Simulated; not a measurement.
# O4Co2Li2, PBE with spin-orbit coupling: a self-consistent calculation at fixed positions

Program: an electronic-structure code (development build), plane waves with its own PAW datasets. The cell matches entry 1533825 of the Crystallography Open Database, at 1.048 times its volume per atom.

## Input

Lengths are in Å, energies in eV and positions fractional. Keys for the starting density, mixing and convergence are left out.

```yaml
crystal:
  lattice:
    - [0.0, 4.95033, 0.0]
    - [2.85808, 0.0, 0.0]
    - [0.0, -1.65011, 4.756022]
  atoms:
    - { symbol: O, position: [0.2268, 0.0, 0.6804] }
    - { symbol: O, position: [0.7268, 0.5, 0.6804] }
    - { symbol: O, position: [0.2732, 0.5, 0.3196] }
    - { symbol: O, position: [0.7732, 0.0, 0.3196] }
    - { symbol: Co, position: [0.0, 0.0, 0.0], spin: 3, spin_axis: [0.0, -0.32778, 0.94475] }
    - { symbol: Co, position: [0.5, 0.5, 0.0], spin: 3, spin_axis: [0.0, -0.32778, 0.94475] }
    - { symbol: Li, position: [0.0, 0.5, 0.5] }
    - { symbol: Li, position: [0.5, 0.0, 0.5] }
kpoints:
  mp_grid: { grid: [4, 6, 4], shift: [0.0, 0.5, 0.0] }
magnetization:
  noncollinear: true
  spin_orbit: true
scf:
  occupations: { method: cold, width: 0.0793 }
hamiltonian:
  pseudopotentials: { kind: paw_fr }
  xc: pbe
basis:
  ecutwfc: 420
```

## Result

- Free energy: -12927.7191 eV per cell, -1615.9649 eV per atom (its zero depends on the PAW datasets)
- Energy extrapolated to zero smearing: -12927.7201 eV per cell
- Valence electrons: 64
- k-points at the start of the run: 30
- Spin: spinor wavefunctions
- Total spin moment of the cell: about (0.0, 0.2, 6.8) μB

Electrons near each atom are the smooth valence density's integral over a sphere (radii in Å: O 0.95, Co 1.39, Li 1.40). The spheres may overlap, only waves up to 11 Å⁻¹ are summed, and the values aren't ionic charges. The spin moments are the program's own, under a smooth weight round each atom that overlaps its neighbours', so an atom can show some of a neighbour's spin and they needn't add up to the total.

| Atom | Electrons | Spin moment (x, y, z), μB |
|---|---|---|
| O 1 | 5.56 | 0.00, 0.01, 0.50 |
| O 2 | 5.56 | 0.00, 0.01, 0.50 |
| O 3 | 5.56 | 0.00, 0.01, 0.50 |
| O 4 | 5.56 | 0.00, 0.01, 0.50 |
| Co 5 | 16.13 | 0.00, 0.07, 2.47 |
| Co 6 | 16.13 | 0.00, 0.07, 2.47 |
| Li 7 | 5.29 | 0.00, 0.01, 0.19 |
| Li 8 | 5.29 | 0.00, 0.01, 0.19 |

Long-wave Fourier components of the smooth valence density, as its integral over the cell times exp(-iG·r), in electrons:

| h k l | d, Å | Re | Im |
|---|---|---|---|
| 0 0 1 | 4.756 | 15.4 | 0.00 |
| 1 1 0 | 2.439 | 20.8 | 0.00 |
| 1 -1 0 | 2.439 | 20.8 | 0.00 |
| 2 0 -1 | 2.439 | 20.8 | 0.00 |
| 0 0 2 | 2.378 | 15.6 | 0.00 |
| 1 1 -1 | 2.338 | 11.0 | 0.00 |
| 1 -1 -1 | 2.338 | 11.0 | 0.00 |
| 2 0 0 | 2.338 | 11.0 | 0.00 |
| 1 1 1 | 2.034 | 32.6 | 0.00 |
| 1 -1 1 | 2.034 | 32.6 | 0.00 |
| 2 0 -2 | 2.034 | 32.6 | 0.00 |
| 1 1 -2 | 1.870 | 22.3 | 0.00 |
| 1 -1 -2 | 1.870 | 22.3 | 0.00 |
| 2 0 1 | 1.870 | 22.3 | 0.00 |

This state isn't known to be the ground state.
